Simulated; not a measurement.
# Nb4O12K4, r2SCAN +U: a self-consistent calculation at fixed positions

Program: an electronic-structure code (development build), plane waves with its own PAW datasets. The cell is a crystal's, with a point defect. It was generated, and needn't be a real material.

## Input

Lengths are in Å, energies in eV and positions fractional. Keys for the starting density, mixing and convergence are left out.

```yaml
crystal:
  lattice:
    - [4.00821761, 4.00821761, 0.0]
    - [-4.00821761, 4.00821761, 0.0]
    - [0.0, 0.0, 8.01643522]
  atoms:
    - { symbol: Nb, position: [0.0, 0.0, 0.0] }
    - { symbol: Nb, position: [0.0, 0.0, 0.5] }
    - { symbol: Nb, position: [0.5, 0.5, 0.010715607] }
    - { symbol: Nb, position: [0.5, 0.5, 0.489284393] }
    - { symbol: O, position: [0.25, 0.75, 0.0] }
    - { symbol: O, position: [0.25, 0.75, 0.5] }
    - { symbol: O, position: [0.75, 0.25, 0.0] }
    - { symbol: O, position: [0.75, 0.25, 0.5] }
    - { symbol: O, position: [0.25, 0.25, 0.0] }
    - { symbol: O, position: [0.25, 0.25, 0.5] }
    - { symbol: O, position: [0.75, 0.75, 0.0] }
    - { symbol: O, position: [0.75, 0.75, 0.5] }
    - { symbol: O, position: [0.0, 0.0, 0.25] }
    - { symbol: O, position: [0.0, 0.0, 0.75] }
    - { symbol: O, position: [0.5, 0.5, 0.25] }
    - { symbol: O, position: [0.5, 0.5, 0.75], spin: 1.0 }
    - { symbol: K, position: [0.5, 0.0, 0.25] }
    - { symbol: K, position: [0.5, 0.0, 0.75] }
    - { symbol: K, position: [0.0, 0.5, 0.25] }
    - { symbol: K, position: [0.0, 0.5, 0.75] }
kpoints:
  mp_grid: { grid: [3, 3, 3], shift: [0.0, 0.0, 0.0] }
magnetization:
  spin_polarized: true
scf:
  occupations: { method: fermi_dirac }
hamiltonian:
  pseudopotentials: { kind: paw }
  xc: r2scan
  hubbard:
    projectors: all-electron-ortho-atomic
    sites: [{ species: O, l: p, u_eff: 7.27 }]
basis:
  ecutwfc: 500
total_charge: 1
```

## Result

- Free energy: -31245.0941 eV per cell, -1562.2547 eV per atom (its zero depends on the PAW datasets)
- Energy extrapolated to zero smearing: -31245.0941 eV per cell
- Valence electrons: 159
- k-points at the start of the run: 14 (the crystal's symmetry wasn't imposed)
- Spin: collinear
- Total spin moment of the cell: about 1.0 μB

Electrons near each atom are the smooth valence density's integral over a sphere (radii in Å: Nb 1.40, O 0.95, K 1.40). The spheres may overlap, only waves up to 11 Å⁻¹ are summed, and the values aren't ionic charges. The spin moments are the program's own, from other spheres that don't overlap.

| Atom | Electrons | Spin moment, μB |
|---|---|---|
| Nb 1 | 11.52 | 0.00 |
| Nb 2 | 11.52 | 0.00 |
| Nb 3 | 11.58 | -0.02 |
| Nb 4 | 11.58 | -0.02 |
| O 5 | 5.85 | 0.00 |
| O 6 | 5.85 | 0.00 |
| O 7 | 5.85 | 0.00 |
| O 8 | 5.85 | 0.00 |
| O 9 | 5.85 | 0.03 |
| O 10 | 5.85 | 0.03 |
| O 11 | 5.85 | 0.03 |
| O 12 | 5.85 | 0.03 |
| O 13 | 5.85 | 0.00 |
| O 14 | 5.85 | 0.01 |
| O 15 | 5.92 | -0.01 |
| O 16 | 5.57 | 0.82 |
| K 17 | 7.91 | 0.00 |
| K 18 | 7.90 | 0.00 |
| K 19 | 7.91 | 0.00 |
| K 20 | 7.90 | 0.00 |

Long-wave Fourier components of the smooth valence density, as its integral over the cell times exp(-iG·r), in electrons:

| h k l | d, Å | Re | Im |
|---|---|---|---|
| 0 0 1 | 8.016 | 0.00 | -1.67 |
| 0 1 0 | 5.668 | 0.28 | 0.00 |
| 1 0 0 | 5.668 | 0.28 | 0.00 |
| 0 1 1 | 4.628 | 0.00 | 1.44 |
| 0 1 -1 | 4.628 | 0.00 | -1.44 |
| 1 0 1 | 4.628 | 0.00 | 1.44 |
| 1 0 -1 | 4.628 | 0.00 | -1.44 |
| 0 0 2 | 4.008 | 29.2 | 0.00 |
| 1 1 0 | 4.008 | 28.8 | 0.00 |
| 1 -1 0 | 4.008 | 28.5 | 0.00 |
| 1 1 1 | 3.585 | 0.00 | -1.15 |
| 1 1 -1 | 3.585 | 0.00 | 1.15 |
| 1 -1 1 | 3.585 | 0.00 | -1.30 |
| 1 -1 -1 | 3.585 | 0.00 | 1.30 |

This state isn't known to be the ground state.
